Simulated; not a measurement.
# Ir2Eu4Ga6, PBE: a self-consistent calculation at fixed positions

Program: an electronic-structure code (development build), plane waves with its own PAW datasets. The cell matches entry 8102952 of the Crystallography Open Database, at 0.973 times its volume per atom.

## Input

Lengths are in Å, energies in eV and positions fractional. Keys for the starting density, mixing and convergence are left out.

```yaml
crystal:
  lattice:
    - [5.626541, 0.0, 0.0]
    - [-2.813271, 4.872732, 0.0]
    - [0.0, 0.0, 8.611576]
  atoms:
    - { symbol: Ir, position: [0.0, 0.0, 0.0] }
    - { symbol: Ir, position: [0.0, 0.0, 0.5] }
    - { symbol: Eu, position: [0.66667, 0.33333, 0.55235] }
    - { symbol: Eu, position: [0.33334, 0.66667, 0.05235] }
    - { symbol: Eu, position: [0.66667, 0.33333, 0.94765] }
    - { symbol: Eu, position: [0.33333, 0.66666, 0.44765] }
    - { symbol: Ga, position: [0.3178, 0.1589, 0.25] }
    - { symbol: Ga, position: [0.1589, 0.3178, 0.75] }
    - { symbol: Ga, position: [0.8411, 0.1589, 0.25] }
    - { symbol: Ga, position: [0.6822, 0.8411, 0.75] }
    - { symbol: Ga, position: [0.8411, 0.6822, 0.25] }
    - { symbol: Ga, position: [0.1589, 0.8411, 0.75] }
kpoints:
  mp_grid: { grid: [4, 4, 2], shift: [0.0, 0.0, 0.0] }
magnetization:
  spin_polarized: false
scf:
  occupations: { method: fermi_dirac }
  lower_state_search: "off"
hamiltonian:
  pseudopotentials: { kind: paw }
  xc: pbe
basis:
  ecutwfc: 420
```

## Result

- Free energy: -81616.9890 eV per cell, -6801.4157 eV per atom (its zero depends on the PAW datasets)
- Energy extrapolated to zero smearing: -81615.4188 eV per cell
- Valence electrons: 180
- k-points at the start of the run: 8
- Spin: not polarised

Electrons near each atom are the smooth valence density's integral over a sphere (radii in Å: Ir 1.40, Eu 1.40, Ga 1.40). The spheres may overlap, only waves up to 11 Å⁻¹ are summed, and the values aren't ionic charges.

| Atom | Electrons |
|---|---|
| Ir 1 | 15.99 |
| Ir 2 | 15.99 |
| Eu 3 | 14.84 |
| Eu 4 | 14.84 |
| Eu 5 | 14.84 |
| Eu 6 | 14.84 |
| Ga 7 | 12.19 |
| Ga 8 | 12.19 |
| Ga 9 | 12.19 |
| Ga 10 | 12.19 |
| Ga 11 | 12.19 |
| Ga 12 | 12.19 |

Long-wave Fourier components of the smooth valence density, as its integral over the cell times exp(-iG·r), in electrons:

| h k l | d, Å | Re | Im |
|---|---|---|---|
| 1 0 0 | 4.873 | 16.0 | 0.00 |
| 1 -1 0 | 4.873 | 16.0 | 0.00 |
| 0 1 0 | 4.873 | 16.0 | 0.00 |
| 0 0 2 | 4.306 | 1.48 | 0.00 |
| 1 -1 1 | 4.241 | -2.62 | 0.00 |
| 1 -1 -1 | 4.241 | 2.62 | 0.00 |
| 0 1 1 | 4.241 | -2.62 | 0.00 |
| 0 1 -1 | 4.241 | 2.62 | 0.00 |
| 1 0 1 | 4.241 | 2.62 | 0.00 |
| 1 0 -1 | 4.241 | -2.62 | 0.00 |
| 1 -1 2 | 3.227 | -7.43 | 0.00 |
| 1 -1 -2 | 3.227 | -7.43 | 0.00 |
| 0 1 2 | 3.227 | -7.43 | 0.00 |
| 0 1 -2 | 3.227 | -7.43 | 0.00 |

This state isn't known to be the ground state.
